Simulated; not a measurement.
# Fe2Rb2S4, revPBE: a self-consistent calculation at fixed positions

Program: an electronic-structure code (development build), plane waves with its own PAW datasets. The cell is strained, with displaced atoms. It was generated, and needn't be a real material.

## Input

Lengths are in Å, energies in eV and positions fractional. Keys for the starting density, mixing and convergence are left out.

```yaml
crystal:
  lattice:
    - [3.763096, 5.975547, -0.070196]
    - [3.823744, -6.012909, 0.074861]
    - [2.133322, 0.051764, -5.211373]
  atoms:
    - { symbol: Fe, position: [0.038066, 0.990339, 0.719838] }
    - { symbol: Fe, position: [0.991575, 0.997097, 0.253616] }
    - { symbol: Rb, position: [0.349201, 0.625609, 0.819745] }
    - { symbol: Rb, position: [0.665659, 0.36682, 0.242714] }
    - { symbol: S, position: [0.297013, 0.068163, 0.899106] }
    - { symbol: S, position: [0.903556, 0.670279, 0.614625] }
    - { symbol: S, position: [0.695409, 0.896066, 0.116691] }
    - { symbol: S, position: [0.047164, 0.280516, 0.463595] }
kpoints:
  mp_grid: { grid: [3, 3, 4], shift: [0.0, 0.5, 0.5] }
magnetization:
  spin_polarized: false
scf:
  occupations: { method: gaussian, width: 0.0855 }
  lower_state_search: "off"
hamiltonian:
  pseudopotentials: { kind: paw }
  xc: revpbe
basis:
  ecutwfc: 420
```

## Result

- Free energy: -19134.0277 eV per cell, -2391.7535 eV per atom (its zero depends on the PAW datasets)
- Energy extrapolated to zero smearing: -19134.0064 eV per cell
- Valence electrons: 74
- k-points at the start of the run: 18
- Spin: not polarised

Electrons near each atom are the smooth valence density's integral over a sphere (radii in Å: Fe 1.40, Rb 1.40, S 1.32). The spheres may overlap, only waves up to 11 Å⁻¹ are summed, and the values aren't ionic charges.

| Atom | Electrons |
|---|---|
| Fe 1 | 15.68 |
| Fe 2 | 15.46 |
| Rb 3 | 7.45 |
| Rb 4 | 7.45 |
| S 5 | 5.28 |
| S 6 | 5.20 |
| S 7 | 5.20 |
| S 8 | 5.22 |

Long-wave Fourier components of the smooth valence density, as its integral over the cell times exp(-iG·r), in electrons:

| h k l | d, Å | Re | Im |
|---|---|---|---|
| 0 1 0 | 6.108 | 24.4 | 1.40 |
| 1 0 0 | 6.011 | 26.5 | -0.95 |
| 1 -1 0 | 5.993 | 28.2 | -3.72 |
| 0 0 1 | 5.212 | -0.72 | 0.77 |
| 1 0 1 | 4.820 | 3.78 | -1.31 |
| 0 1 1 | 4.783 | -6.65 | 2.09 |
| 1 -1 1 | 3.980 | -0.49 | 1.39 |
| 1 -1 -1 | 3.886 | -4.46 | 1.88 |
| 1 1 1 | 3.614 | 2.04 | -0.09 |
| 1 1 0 | 3.511 | 24.7 | -3.63 |
| 1 -2 0 | 3.500 | 30.3 | -4.83 |
| 0 1 -1 | 3.460 | 9.68 | 3.46 |
| 2 -1 0 | 3.445 | 28.6 | -5.34 |
| 1 0 -1 | 3.411 | -23.9 | -2.14 |

This state isn't known to be the ground state.
